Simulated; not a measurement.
# V2Ca6N6, PBE: a self-consistent calculation at fixed positions

Program: an electronic-structure code (development build), plane waves with its own PAW datasets. The cell is disordered. It was generated, and needn't be a real material.

## Input

Lengths are in Å, energies in eV and positions fractional. Keys for the starting density, mixing and convergence are left out.

```yaml
crystal:
  lattice:
    - [5.86061, 0.45665, 0.265002]
    - [-0.173564, 5.917612, -0.640797]
    - [0.488291, -0.726771, 6.925696]
  atoms:
    - { symbol: V, position: [0.274063, 0.657958, 0.876334] }
    - { symbol: V, position: [0.644637, 0.731602, 0.07377] }
    - { symbol: Ca, position: [0.31761, 0.720294, 0.489879] }
    - { symbol: Ca, position: [0.802824, 0.778734, 0.547659] }
    - { symbol: Ca, position: [0.183568, 0.013311, 0.220359] }
    - { symbol: Ca, position: [0.360796, 0.238493, 0.604028] }
    - { symbol: Ca, position: [0.050256, 0.483378, 0.176048] }
    - { symbol: Ca, position: [0.588282, 0.311012, 0.214652] }
    - { symbol: "N", position: [0.901424, 0.531254, 0.831225] }
    - { symbol: "N", position: [0.35487, 0.250832, 0.953697] }
    - { symbol: "N", position: [0.598228, 0.982553, 0.356905] }
    - { symbol: "N", position: [0.226666, 0.013765, 0.827796] }
    - { symbol: "N", position: [0.969317, 0.880518, 0.839741] }
    - { symbol: "N", position: [0.898542, 0.258343, 0.453148] }
kpoints:
  mp_grid: { grid: [3, 3, 3], shift: [0.0, 0.5, 0.5] }
magnetization:
  spin_polarized: false
scf:
  occupations: { method: fermi_dirac }
  lower_state_search: "off"
hamiltonian:
  pseudopotentials: { kind: paw }
  xc: pbe
basis:
  ecutwfc: 420
```

## Result

- Free energy: -19019.8517 eV per cell, -1358.5608 eV per atom (its zero depends on the PAW datasets)
- Energy extrapolated to zero smearing: -19019.6519 eV per cell
- Valence electrons: 116
- k-points at the start of the run: 14
- Spin: not polarised

Electrons near each atom are the smooth valence density's integral over a sphere (radii in Å: V 1.40, Ca 1.40, N 1.02). The spheres may overlap, only waves up to 11 Å⁻¹ are summed, and the values aren't ionic charges.

| Atom | Electrons |
|---|---|
| V 1 | 12.11 |
| V 2 | 11.96 |
| Ca 3 | 8.76 |
| Ca 4 | 8.61 |
| Ca 5 | 8.70 |
| Ca 6 | 8.71 |
| Ca 7 | 8.76 |
| Ca 8 | 8.71 |
| N 9 | 4.42 |
| N 10 | 4.64 |
| N 11 | 4.70 |
| N 12 | 4.67 |
| N 13 | 4.56 |
| N 14 | 4.43 |

Long-wave Fourier components of the smooth valence density, as its integral over the cell times exp(-iG·r), in electrons:

| h k l | d, Å | Re | Im |
|---|---|---|---|
| 0 0 1 | 6.774 | 6.51 | -5.97 |
| 1 0 0 | 5.838 | -4.57 | -13.2 |
| 0 1 0 | 5.806 | -2.47 | 14.3 |
| 0 1 -1 | 4.978 | 0.12 | 8.19 |
| 1 0 1 | 4.706 | 12.0 | 0.24 |
| 1 1 0 | 4.263 | -7.69 | 0.51 |
| 1 0 -1 | 4.184 | -10.7 | -9.21 |
| 0 1 1 | 3.998 | -17.0 | 5.35 |
| 1 -1 0 | 3.984 | 1.97 | -5.56 |
| 1 -1 1 | 3.843 | 5.99 | 2.46 |
| 1 1 -1 | 3.735 | 7.16 | -6.43 |
| 1 1 1 | 3.494 | -9.01 | -1.30 |
| 0 0 2 | 3.387 | 2.96 | 0.39 |
| 0 1 -2 | 3.251 | 2.43 | 8.67 |

This state isn't known to be the ground state.
